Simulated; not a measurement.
# Se2Na2Cu2, CAM-B3LYP: a self-consistent calculation at fixed positions

Program: an electronic-structure code (development build), plane waves with its own PAW datasets. The cell matches entry 7221370 of the Crystallography Open Database, at 0.980 times its volume per atom.

## Input

Lengths are in Å, energies in eV and positions fractional. Keys for the starting density, mixing and convergence are left out.

```yaml
crystal:
  lattice:
    - [4.071976, 0.0, 0.0]
    - [0.0, 4.071976, 0.0]
    - [0.0, 0.0, 6.773384]
  atoms:
    - { symbol: Se, position: [0.25, 0.25, 0.723], spin: 0.0 }
    - { symbol: Se, position: [0.75, 0.75, 0.277], spin: 0.0 }
    - { symbol: Na, position: [0.25, 0.25, 0.151], spin: 0.0 }
    - { symbol: Na, position: [0.75, 0.75, 0.849], spin: 0.0 }
    - { symbol: Cu, position: [0.75, 0.25, 0.5], spin: 1.0 }
    - { symbol: Cu, position: [0.25, 0.75, 0.5], spin: 1.0 }
kpoints:
  mp_grid: { grid: [3, 3, 2], shift: [0, 0, 0] }
magnetization:
  spin_polarized: true
scf:
  occupations: { method: cold, width: 0.1713 }
hamiltonian:
  pseudopotentials: { kind: paw }
  xc: cam_b3lyp
basis:
  ecutwfc: 420
```

## Result

The hybrid ran on the mesh above. Its free energy and density were then corrected to a 5×5×3 mesh, by adding the change that a BLYP run showed between the two meshes.

- Free energy: -27214.7195 eV per cell, -4535.7866 eV per atom (its zero depends on the PAW datasets)
- Valence electrons: 88
- k-points at the start of the run: 6
- Spin: collinear, with every site's spin moment under 0.01 μB

Electrons near each atom are the smooth valence density's integral over a sphere (radii in Å: Se 1.40, Na 1.40, Cu 1.40). The spheres may overlap, only waves up to 11 Å⁻¹ are summed, and the values aren't ionic charges.

| Atom | Electrons |
|---|---|
| Se 1 | 15.21 |
| Se 2 | 15.21 |
| Na 3 | 8.31 |
| Na 4 | 8.31 |
| Cu 5 | 18.50 |
| Cu 6 | 18.50 |

Long-wave Fourier components of the smooth valence density, as its integral over the cell times exp(-iG·r), in electrons:

| h k l | d, Å | Re | Im |
|---|---|---|---|
| 0 0 1 | 6.773 | -31.2 | 0.00 |
| 0 1 1 | 3.490 | 12.2 | 0.00 |
| 0 1 -1 | 3.490 | -12.2 | 0.00 |
| 1 0 1 | 3.490 | 12.2 | 0.00 |
| 1 0 -1 | 3.490 | -12.2 | 0.00 |
| 0 0 2 | 3.387 | 3.91 | 0.00 |
| 1 1 0 | 2.879 | -5.60 | 0.00 |
| 1 -1 0 | 2.879 | 5.60 | 0.00 |
| 1 1 1 | 2.650 | -31.6 | 0.00 |
| 1 1 -1 | 2.650 | -31.6 | 0.00 |
| 1 -1 1 | 2.650 | 31.6 | 0.00 |
| 1 -1 -1 | 2.650 | 31.6 | 0.00 |
| 0 1 2 | 2.604 | -18.3 | 0.00 |
| 0 1 -2 | 2.604 | 18.3 | 0.00 |

This state isn't known to be the ground state.
